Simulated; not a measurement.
# CoScO3, a composed functional: a self-consistent calculation at fixed positions

Program: an electronic-structure code (development build), plane waves with its own PAW datasets. The cell is a known structure type with other elements put in, then strained and with its atoms displaced. It was generated, and needn't be a real material.

## Input

Lengths are in Å, energies in eV and positions fractional. Keys for the starting density, mixing and convergence are left out.

```yaml
crystal:
  lattice:
    - [3.511645, -0.00822, 0.023536]
    - [-0.00822, 3.568408, 0.053819]
    - [0.023536, 0.053819, 3.643188]
  atoms:
    - { symbol: Co, position: [0.492075, 0.508042, 0.475487], spin: 3.0 }
    - { symbol: Sc, position: [0.998686, 0.939127, 0.933768] }
    - { symbol: O, position: [0.529522, 0.483927, 0.023516] }
    - { symbol: O, position: [0.02794, 0.479067, 0.486447] }
    - { symbol: O, position: [0.522371, 0.974575, 0.519821] }
kpoints:
  mp_grid: { grid: [3, 3, 3], shift: [0, 0, 0] }
magnetization:
  spin_polarized: true
scf:
  occupations: { method: fermi_dirac }
hamiltonian:
  pseudopotentials: { kind: paw }
  xc:
    exchange: pbe
    correlation: pbe
    exx: { coeff: 0.238, omega: 0.261 }
basis:
  ecutwfc: 420
```

## Result

The hybrid ran on the mesh above. Its free energy and density were then corrected to a 5×5×5 mesh, by adding the change that a PBE run showed between the two meshes.

- Free energy: -8963.1064 eV per cell, -1792.6213 eV per atom (its zero depends on the PAW datasets)
- Valence electrons: 46
- k-points at the start of the run: 14
- Spin: collinear, with every site's spin moment under 0.01 μB

Electrons near each atom are the smooth valence density's integral over a sphere (radii in Å: Co 1.39, Sc 1.40, O 0.95). The spheres may overlap, only waves up to 11 Å⁻¹ are summed, and the values aren't ionic charges.

| Atom | Electrons |
|---|---|
| Co 1 | 19.90 |
| Sc 2 | 9.29 |
| O 3 | 5.88 |
| O 4 | 5.94 |
| O 5 | 5.89 |

Long-wave Fourier components of the smooth valence density, as the integral over the cell of the density times exp(-iG·r), in electrons:

| h k l | d, Å | Re | Im |
|---|---|---|---|
| 0 0 1 | 3.642 | -11.9 | 0.33 |
| 0 1 0 | 3.567 | -11.9 | 2.98 |
| 1 0 0 | 3.511 | -11.2 | 0.16 |
| 0 1 1 | 2.587 | 11.0 | 6.06 |
| 1 0 1 | 2.545 | 12.0 | 5.19 |
| 1 0 -1 | 2.511 | 12.2 | -2.15 |
| 0 1 -1 | 2.511 | 12.6 | -4.43 |
| 1 -1 0 | 2.509 | 12.3 | 0.49 |
| 1 1 0 | 2.496 | 12.1 | 1.77 |
| 1 1 1 | 2.089 | 2.74 | 0.58 |
| 1 -1 -1 | 2.077 | 2.42 | -4.75 |
| 1 -1 1 | 2.055 | 3.56 | -5.69 |
| 1 1 -1 | 2.030 | 3.80 | 1.67 |
| 0 0 2 | 1.821 | 18.4 | 4.27 |

This state isn't known to be the ground state. A hybrid can settle in a wrong state on a partly filled d or f shell, so these values are doubtful.
